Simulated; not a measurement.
# AlB2Fe2, PBE: a self-consistent calculation at fixed positions

Program: an electronic-structure code (development build), plane waves with its own PAW datasets. The cell is disordered. It was generated, and needn't be a real material.

## Input

Lengths are in Å, energies in eV and positions fractional. Keys for the starting density, mixing and convergence are left out.

```yaml
crystal:
  lattice:
    - [3.763427, 0.852027, -0.177171]
    - [-0.661106, 3.367345, 0.524466]
    - [-0.404826, 0.144321, 3.767262]
  atoms:
    - { symbol: Al, position: [0.402517, 0.795343, 0.168349] }
    - { symbol: B, position: [0.969326, 0.18068, 0.186117] }
    - { symbol: B, position: [0.856675, 0.730984, 0.982005] }
    - { symbol: Fe, position: [0.517954, 0.160005, 0.616927] }
    - { symbol: Fe, position: [0.989417, 0.58354, 0.532324] }
kpoints:
  mp_grid: { grid: [5, 5, 5], shift: [0.0, 0.5, 0.5] }
magnetization:
  spin_polarized: false
scf:
  occupations: { method: fermi_dirac }
  lower_state_search: "off"
hamiltonian:
  pseudopotentials: { kind: paw }
  xc: pbe
basis:
  ecutwfc: 420
```

## Result

- Free energy: -9808.5824 eV per cell, -1961.7165 eV per atom (its zero depends on the PAW datasets)
- Energy extrapolated to zero smearing: -9808.5151 eV per cell
- Valence electrons: 41
- k-points at the start of the run: 63
- Spin: not polarised

Electrons near each atom are the smooth valence density's integral over a sphere (radii in Å: Al 1.40, B 1.15, Fe 1.40). The spheres may overlap, only waves up to 11 Å⁻¹ are summed, and the values aren't ionic charges.

| Atom | Electrons |
|---|---|
| Al 1 | 3.11 |
| B 2 | 2.89 |
| B 3 | 3.30 |
| Fe 4 | 16.13 |
| Fe 5 | 16.53 |

Long-wave Fourier components of the smooth valence density, as its integral over the cell times exp(-iG·r), in electrons:

| h k l | d, Å | Re | Im |
|---|---|---|---|
| 1 0 0 | 3.819 | 2.07 | 3.48 |
| 0 0 1 | 3.668 | -18.9 | 8.76 |
| 0 1 0 | 3.391 | -3.26 | -3.15 |
| 1 0 -1 | 2.867 | -0.47 | 5.28 |
| 0 1 1 | 2.805 | 9.37 | 3.99 |
| 1 1 0 | 2.604 | -14.3 | 13.6 |
| 1 -1 0 | 2.472 | -13.9 | -13.2 |
| 1 0 1 | 2.468 | -2.46 | -6.10 |
| 1 -1 -1 | 2.341 | 6.12 | 16.3 |
| 0 1 -1 | 2.262 | 0.62 | 0.32 |
| 1 1 1 | 2.188 | 3.64 | -14.5 |
| 1 1 -1 | 2.064 | 16.3 | -4.92 |
| 2 0 0 | 1.909 | 15.9 | -0.36 |
| 1 -1 1 | 1.846 | 15.2 | 3.82 |

This state isn't known to be the ground state.
